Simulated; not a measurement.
# NiO2H2, a composed functional: a self-consistent calculation at fixed positions

Program: an electronic-structure code (development build), plane waves with its own PAW datasets. The cell is strained, with displaced atoms. It was generated, and needn't be a real material.

## Input

Lengths are in Å, energies in eV and positions fractional. Keys for the starting density, mixing and convergence are left out.

```yaml
crystal:
  lattice:
    - [3.06655, -0.013777, -0.007729]
    - [-1.545206, 2.748175, -0.014655]
    - [-0.011386, -0.031502, 4.599256]
  atoms:
    - { symbol: Ni, position: [0.030803, 0.00243, 0.003641] }
    - { symbol: O, position: [0.362547, 0.664172, 0.204217] }
    - { symbol: O, position: [0.647885, 0.310765, 0.787445] }
    - { symbol: H, position: [0.351295, 0.658456, 0.45759] }
    - { symbol: H, position: [0.673678, 0.338909, 0.557857] }
kpoints:
  mp_grid: { grid: [7, 7, 4], shift: [0.5, 0.0, 0.0] }
magnetization:
  spin_polarized: false
scf:
  occupations: { method: fermi_dirac }
  lower_state_search: "off"
hamiltonian:
  pseudopotentials: { kind: paw }
  xc: { exchange: rpw86, correlation: pbe }
basis:
  ecutwfc: 420
```

## Result

- Free energy: -7043.5049 eV per cell, -1408.7010 eV per atom (its zero depends on the PAW datasets)
- Energy extrapolated to zero smearing: -7043.4484 eV per cell
- Valence electrons: 32
- k-points at the start of the run: 99
- Spin: not polarised

Electrons near each atom are the smooth valence density's integral over a sphere (radii in Å: Ni 1.38, O 0.95, H 0.66). The spheres may overlap, only waves up to 11 Å⁻¹ are summed, and the values aren't ionic charges.

| Atom | Electrons |
|---|---|
| Ni 1 | 17.96 |
| O 2 | 5.69 |
| O 3 | 5.76 |
| H 4 | 0.69 |
| H 5 | 0.86 |

Long-wave Fourier components of the smooth valence density, as its integral over the cell times exp(-iG·r), in electrons:

| h k l | d, Å | Re | Im |
|---|---|---|---|
| 0 0 1 | 4.599 | 17.1 | -0.21 |
| 0 1 0 | 2.741 | 8.76 | -0.51 |
| 1 -1 0 | 2.686 | 8.78 | -1.87 |
| 1 0 0 | 2.666 | 6.97 | -2.23 |
| 0 1 -1 | 2.369 | 4.89 | -0.27 |
| 0 1 1 | 2.341 | 17.8 | 0.08 |
| 1 -1 1 | 2.322 | 17.5 | -2.91 |
| 1 0 -1 | 2.318 | 16.5 | -2.25 |
| 1 -1 -1 | 2.317 | 4.68 | -0.84 |
| 0 0 2 | 2.299 | 5.97 | -0.92 |
| 1 0 1 | 2.296 | 5.05 | -2.50 |
| 0 1 -2 | 1.774 | 9.23 | 0.30 |
| 1 0 -2 | 1.751 | 13.3 | -1.79 |
| 0 1 2 | 1.750 | 12.8 | 0.01 |

This state isn't known to be the ground state.
